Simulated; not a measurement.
# Sc2Cl6, a composed functional: a self-consistent calculation at fixed positions

Program: an electronic-structure code (development build), plane waves with its own PAW datasets. The cell is a known structure type with other elements put in, at an estimated volume. It was generated, and needn't be a real material.

## Input

Lengths are in Å, energies in eV and positions fractional. Keys for the starting density, mixing and convergence are left out.

```yaml
crystal:
  lattice:
    - [3.745288, 6.487026, 0.0]
    - [-3.745288, 6.487026, 0.0]
    - [0.0, 0.0, 4.145977]
  atoms:
    - { symbol: Sc, position: [0.3333, 0.3334, 0.25] }
    - { symbol: Sc, position: [0.6666, 0.6667, 0.75] }
    - { symbol: Cl, position: [0.375, 0.917, 0.25] }
    - { symbol: Cl, position: [0.083, 0.292, 0.75] }
    - { symbol: Cl, position: [0.708, 0.375, 0.25] }
    - { symbol: Cl, position: [0.625, 0.083, 0.75] }
    - { symbol: Cl, position: [0.917, 0.708, 0.25] }
    - { symbol: Cl, position: [0.292, 0.625, 0.75] }
kpoints:
  mp_grid: { grid: [3, 3, 4], shift: [0.0, 0.0, 0.0] }
magnetization:
  spin_polarized: false
scf:
  occupations: { method: fermi_dirac, width: 0.0694 }
  lower_state_search: "off"
hamiltonian:
  pseudopotentials: { kind: paw }
  xc: { exchange: rpbe, correlation: lda }
basis:
  ecutwfc: 420
```

## Result

- Free energy: -10947.5224 eV per cell, -1368.4403 eV per atom (its zero depends on the PAW datasets)
- Energy extrapolated to zero smearing: -10947.5224 eV per cell
- Valence electrons: 64
- k-points at the start of the run: 15
- Spin: not polarised

Electrons near each atom are the smooth valence density's integral over a sphere (radii in Å: Sc 1.40, Cl 1.28). The spheres may overlap, only waves up to 11 Å⁻¹ are summed, and the values aren't ionic charges.

| Atom | Electrons |
|---|---|
| Sc 1 | 9.01 |
| Sc 2 | 9.01 |
| Cl 3 | 6.20 |
| Cl 4 | 6.20 |
| Cl 5 | 6.20 |
| Cl 6 | 6.20 |
| Cl 7 | 6.20 |
| Cl 8 | 6.20 |

Long-wave Fourier components of the smooth valence density, as the integral over the cell of the density times exp(-iG·r), in electrons:

| h k l | d, Å | Re | Im |
|---|---|---|---|
| 1 0 0 | 6.487 | -10.3 | 0.00 |
| 0 1 0 | 6.487 | -10.3 | 0.00 |
| 1 1 0 | 6.487 | -10.3 | 0.00 |
| 1 -1 0 | 3.745 | 3.45 | 0.01 |
| 2 1 0 | 3.745 | 3.45 | 0.00 |
| 1 2 0 | 3.745 | 3.45 | 0.00 |
| 1 0 1 | 3.493 | -5.39 | 0.00 |
| 1 0 -1 | 3.493 | 5.39 | 0.00 |
| 0 1 1 | 3.493 | -5.39 | 0.00 |
| 0 1 -1 | 3.493 | 5.39 | 0.00 |
| 1 1 1 | 3.493 | 5.39 | 0.00 |
| 1 1 -1 | 3.493 | -5.39 | 0.00 |
| 2 0 0 | 3.244 | -9.16 | 0.00 |
| 0 2 0 | 3.244 | -9.16 | 0.00 |

This state isn't known to be the ground state.
